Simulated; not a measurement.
# O8Ag2I2, a composed functional: a self-consistent calculation at fixed positions

Program: an electronic-structure code (development build), plane waves with its own PAW datasets. The cell matches entry 1509390 of the Crystallography Open Database, at 1.019 times its volume per atom.

## Input

Lengths are in Å, energies in eV and positions fractional. Keys for the starting density, mixing and convergence are left out.

```yaml
crystal:
  lattice:
    - [0.0, 5.412391, 0.0]
    - [5.412391, 0.0, 0.0]
    - [2.706196, 2.706196, -6.055861]
  atoms:
    - { symbol: O, position: [0.18, 0.25, 0.9] }
    - { symbol: O, position: [0.75, 0.92, 0.4] }
    - { symbol: O, position: [0.42, 0.85, 0.9] }
    - { symbol: O, position: [0.35, 0.68, 0.4] }
    - { symbol: O, position: [0.82, 0.75, 0.1] }
    - { symbol: O, position: [0.25, 0.08, 0.6] }
    - { symbol: O, position: [0.58, 0.15, 0.1] }
    - { symbol: O, position: [0.65, 0.32, 0.6] }
    - { symbol: Ag, position: [0.125, 0.375, 0.25] }
    - { symbol: Ag, position: [0.875, 0.625, 0.75] }
    - { symbol: I, position: [0.375, 0.125, 0.75] }
    - { symbol: I, position: [0.625, 0.875, 0.25] }
kpoints:
  mp_grid: { grid: [4, 4, 3], shift: [0.5, 0.5, 0.5] }
magnetization:
  spin_polarized: false
scf:
  occupations: { method: fermi_dirac }
  lower_state_search: "off"
hamiltonian:
  pseudopotentials: { kind: paw }
  xc:
    exchange: { pbe: { weight: 1.0, kappa: 1.247, mu: 0.1442 } }
    correlation: pbesol
basis:
  ecutwfc: 420
```

## Result

- Free energy: -34467.8748 eV per cell, -2872.3229 eV per atom (its zero depends on the PAW datasets)
- Energy extrapolated to zero smearing: -34467.8748 eV per cell
- Valence electrons: 120
- k-points at the start of the run: 24
- Spin: not polarised

Electrons near each atom are the smooth valence density's integral over a sphere (radii in Å: O 0.95, Ag 1.40, I 1.40). The spheres may overlap, only waves up to 11 Å⁻¹ are summed, and the values aren't ionic charges.

| Atom | Electrons |
|---|---|
| O 1 | 6.10 |
| O 2 | 6.10 |
| O 3 | 6.10 |
| O 4 | 6.10 |
| O 5 | 6.10 |
| O 6 | 6.10 |
| O 7 | 6.10 |
| O 8 | 6.10 |
| Ag 9 | 17.67 |
| Ag 10 | 17.67 |
| I 11 | 20.32 |
| I 12 | 20.32 |

Long-wave Fourier components of the smooth valence density, as its integral over the cell times exp(-iG·r), in electrons:

| h k l | d, Å | Re | Im |
|---|---|---|---|
| 0 1 0 | 4.941 | 7.34 | 0.00 |
| 0 1 1 | 4.941 | 7.34 | 0.00 |
| 1 0 0 | 4.941 | -7.34 | 0.00 |
| 1 0 1 | 4.941 | 7.34 | 0.00 |
| 0 1 -1 | 3.236 | -3.55 | 0.00 |
| 1 0 -1 | 3.236 | -3.55 | 0.00 |
| 0 1 2 | 3.236 | -3.55 | 0.00 |
| 1 0 2 | 3.236 | 3.55 | 0.00 |
| 1 1 0 | 3.235 | -52.3 | 0.00 |
| 1 -1 1 | 3.235 | 52.3 | 0.00 |
| 1 -1 -1 | 3.235 | -52.3 | 0.00 |
| 1 1 2 | 3.235 | 52.3 | 0.00 |
| 0 0 2 | 3.028 | -34.1 | 0.00 |
| 0 2 1 | 2.706 | 29.0 | 0.00 |

This state isn't known to be the ground state.
